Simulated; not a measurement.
# Fe2Li2As2, PBE: a self-consistent calculation at fixed positions

Program: an electronic-structure code (development build), plane waves with its own PAW datasets. The cell is strained, with displaced atoms. It was generated, and needn't be a real material.

## Input

Lengths are in Å, energies in eV and positions fractional. Keys for the starting density, mixing and convergence are left out.

```yaml
crystal:
  lattice:
    - [3.848522, 0.022374, -0.056174]
    - [0.022374, 3.762699, -0.042026]
    - [-0.094451, -0.070662, 6.295004]
  atoms:
    - { symbol: Fe, position: [0.016449, 0.029406, 0.996734] }
    - { symbol: Fe, position: [0.508835, 0.475192, 0.017656] }
    - { symbol: Li, position: [0.474096, 0.987812, 0.777955] }
    - { symbol: Li, position: [0.996315, 0.471444, 0.240633] }
    - { symbol: As, position: [0.519827, 0.996949, 0.270005] }
    - { symbol: As, position: [0.975349, 0.501921, 0.764699] }
kpoints:
  mp_grid: { grid: [5, 5, 3], shift: [0.0, 0.5, 0.5] }
magnetization:
  spin_polarized: false
scf:
  occupations: { method: gaussian, width: 0.0711 }
  lower_state_search: "off"
hamiltonian:
  pseudopotentials: { kind: paw }
  xc: pbe
basis:
  ecutwfc: 420
```

## Result

- Free energy: -19083.5500 eV per cell, -3180.5917 eV per atom (its zero depends on the PAW datasets)
- Energy extrapolated to zero smearing: -19083.5446 eV per cell
- Valence electrons: 68
- k-points at the start of the run: 38
- Spin: not polarised

Electrons near each atom are the smooth valence density's integral over a sphere (radii in Å: Fe 1.40, Li 1.40, As 1.40). The spheres may overlap, only waves up to 11 Å⁻¹ are summed, and the values aren't ionic charges.

| Atom | Electrons |
|---|---|
| Fe 1 | 16.02 |
| Fe 2 | 15.98 |
| Li 3 | 3.26 |
| Li 4 | 3.28 |
| As 5 | 14.13 |
| As 6 | 14.25 |

Long-wave Fourier components of the smooth valence density, as its integral over the cell times exp(-iG·r), in electrons:

| h k l | d, Å | Re | Im |
|---|---|---|---|
| 0 0 1 | 6.292 | 29.5 | -1.32 |
| 1 0 0 | 3.847 | -0.06 | 2.32 |
| 0 1 0 | 3.762 | -0.04 | -4.24 |
| 1 0 -1 | 3.326 | 1.96 | -19.5 |
| 0 1 -1 | 3.261 | -1.47 | 11.5 |
| 1 0 1 | 3.240 | 2.23 | 17.9 |
| 0 1 1 | 3.198 | -2.63 | -19.5 |
| 0 0 2 | 3.146 | -0.67 | 2.81 |
| 1 1 0 | 2.705 | -0.95 | -3.12 |
| 1 -1 0 | 2.675 | -0.69 | -1.47 |
| 1 1 -1 | 2.519 | 17.4 | -1.36 |
| 1 0 -2 | 2.471 | 0.22 | -3.83 |
| 1 -1 -1 | 2.466 | 16.8 | -0.71 |
| 1 -1 1 | 2.457 | 22.4 | -2.45 |

This state isn't known to be the ground state.
